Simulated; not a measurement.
# Ge4Cd4P8N2Br2H8, a composed functional: a self-consistent calculation at fixed positions

Program: an electronic-structure code (development build), plane waves with its own PAW datasets. The cell is a stack of two films. It was generated, and needn't be a real material.

## Input

Lengths are in Å, energies in eV and positions fractional. Keys for the starting density, mixing and convergence are left out.

```yaml
crystal:
  lattice:
    - [5.84799, 0.001358, -0.000226]
    - [-0.001358, -5.848121, 0.001772]
    - [-0.000603, -0.004733, 15.615573]
  atoms:
    - { symbol: Ge, position: [0.545844, 0.938625, 0.216768] }
    - { symbol: Ge, position: [0.057907, 0.424336, 0.556706] }
    - { symbol: Ge, position: [0.563495, 0.419044, 0.040328] }
    - { symbol: Ge, position: [0.049282, 0.905134, 0.383083] }
    - { symbol: Cd, position: [0.042219, 0.422158, 0.215125] }
    - { symbol: Cd, position: [0.558453, 0.922928, 0.564289] }
    - { symbol: Cd, position: [0.056673, 0.912518, 0.044503] }
    - { symbol: Cd, position: [0.544629, 0.427971, 0.387657] }
    - { symbol: P, position: [0.327072, 0.680038, 0.132452] }
    - { symbol: P, position: [0.834606, 0.157651, 0.473148] }
    - { symbol: P, position: [0.298943, 0.136047, 0.296324] }
    - { symbol: P, position: [0.813747, 0.617681, 0.640685] }
    - { symbol: P, position: [0.773344, 0.166704, 0.133141] }
    - { symbol: P, position: [0.258176, 0.673094, 0.474612] }
    - { symbol: P, position: [0.794893, 0.701185, 0.302561] }
    - { symbol: P, position: [0.300153, 0.20159, 0.646268] }
    - { symbol: "N", position: [0.680004, 0.954589, 0.773616] }
    - { symbol: "N", position: [0.162602, 0.435014, 0.778825] }
    - { symbol: Br, position: [0.157372, 0.96578, 0.904904] }
    - { symbol: Br, position: [0.676228, 0.436956, 0.91158] }
    - { symbol: H, position: [0.810449, 0.949813, 0.812731] }
    - { symbol: H, position: [0.169331, 0.293621, 0.815317] }
    - { symbol: H, position: [0.531778, 0.942539, 0.81559] }
    - { symbol: H, position: [0.152658, 0.589359, 0.815898] }
    - { symbol: H, position: [0.016889, 0.445652, 0.741816] }
    - { symbol: H, position: [0.665669, 0.794335, 0.734571] }
    - { symbol: H, position: [0.29566, 0.432803, 0.740537] }
    - { symbol: H, position: [0.661603, 0.101976, 0.737149] }
kpoints:
  mp_grid: { grid: [3, 3, 2], shift: [0.0, 0.0, 0.5] }
magnetization:
  spin_polarized: false
scf:
  occupations: { method: fermi_dirac }
  lower_state_search: "off"
hamiltonian:
  pseudopotentials: { kind: paw }
  xc:
    exchange: { pbe: { weight: 1.0, kappa: 0.588, mu: 0.231 } }
    correlation: pbe
basis:
  ecutwfc: 420
```

## Result

- Free energy: -62720.4687 eV per cell, -2240.0167 eV per atom (its zero depends on the PAW datasets)
- Energy extrapolated to zero smearing: -62720.3500 eV per cell
- Valence electrons: 208
- k-points at the start of the run: 9
- Spin: not polarised

Electrons near each atom are the smooth valence density's integral over a sphere (radii in Å: Ge 1.40, Cd 1.40, P 1.39, N 1.02, Br 1.40, H 0.66). The spheres may overlap, only waves up to 11 Å⁻¹ are summed, and the values aren't ionic charges.

| Atom | Electrons |
|---|---|
| Ge 1 | 13.22 |
| Ge 2 | 13.22 |
| Ge 3 | 13.12 |
| Ge 4 | 13.15 |
| Cd 5 | 18.83 |
| Cd 6 | 18.79 |
| Cd 7 | 18.89 |
| Cd 8 | 18.77 |
| P 9 | 4.49 |
| P 10 | 4.48 |
| P 11 | 4.61 |
| P 12 | 4.45 |
| P 13 | 4.57 |
| P 14 | 4.60 |
| P 15 | 4.58 |
| P 16 | 4.36 |
| N 17 | 5.56 |
| N 18 | 5.69 |
| Br 19 | 6.25 |
| Br 20 | 6.26 |
| H 21 | 1.02 |
| H 22 | 0.97 |
| H 23 | 0.83 |
| H 24 | 0.85 |
| H 25 | 0.92 |
| H 26 | 0.78 |
| H 27 | 1.03 |
| H 28 | 0.89 |

Long-wave Fourier components of the smooth valence density, as its integral over the cell times exp(-iG·r), in electrons:

| h k l | d, Å | Re | Im |
|---|---|---|---|
| 0 0 1 | 15.616 | -14.7 | -36.8 |
| 0 0 2 | 7.808 | 14.0 | -13.2 |
| 0 1 0 | 5.848 | -0.17 | -0.34 |
| 1 0 0 | 5.848 | 2.05 | 0.89 |
| 0 1 1 | 5.478 | 2.90 | 5.87 |
| 1 0 -1 | 5.477 | 14.4 | 0.54 |
| 1 0 1 | 5.476 | 10.7 | -7.83 |
| 0 1 -1 | 5.476 | 5.68 | -6.04 |
| 0 0 3 | 5.205 | -0.79 | 2.76 |
| 0 1 2 | 4.682 | 9.43 | -0.66 |
| 1 0 -2 | 4.681 | -3.18 | 4.69 |
| 1 0 2 | 4.681 | -3.39 | -2.46 |
| 0 1 -2 | 4.679 | 4.05 | 13.9 |
| 1 -1 0 | 4.136 | -3.20 | -0.29 |

This state isn't known to be the ground state.
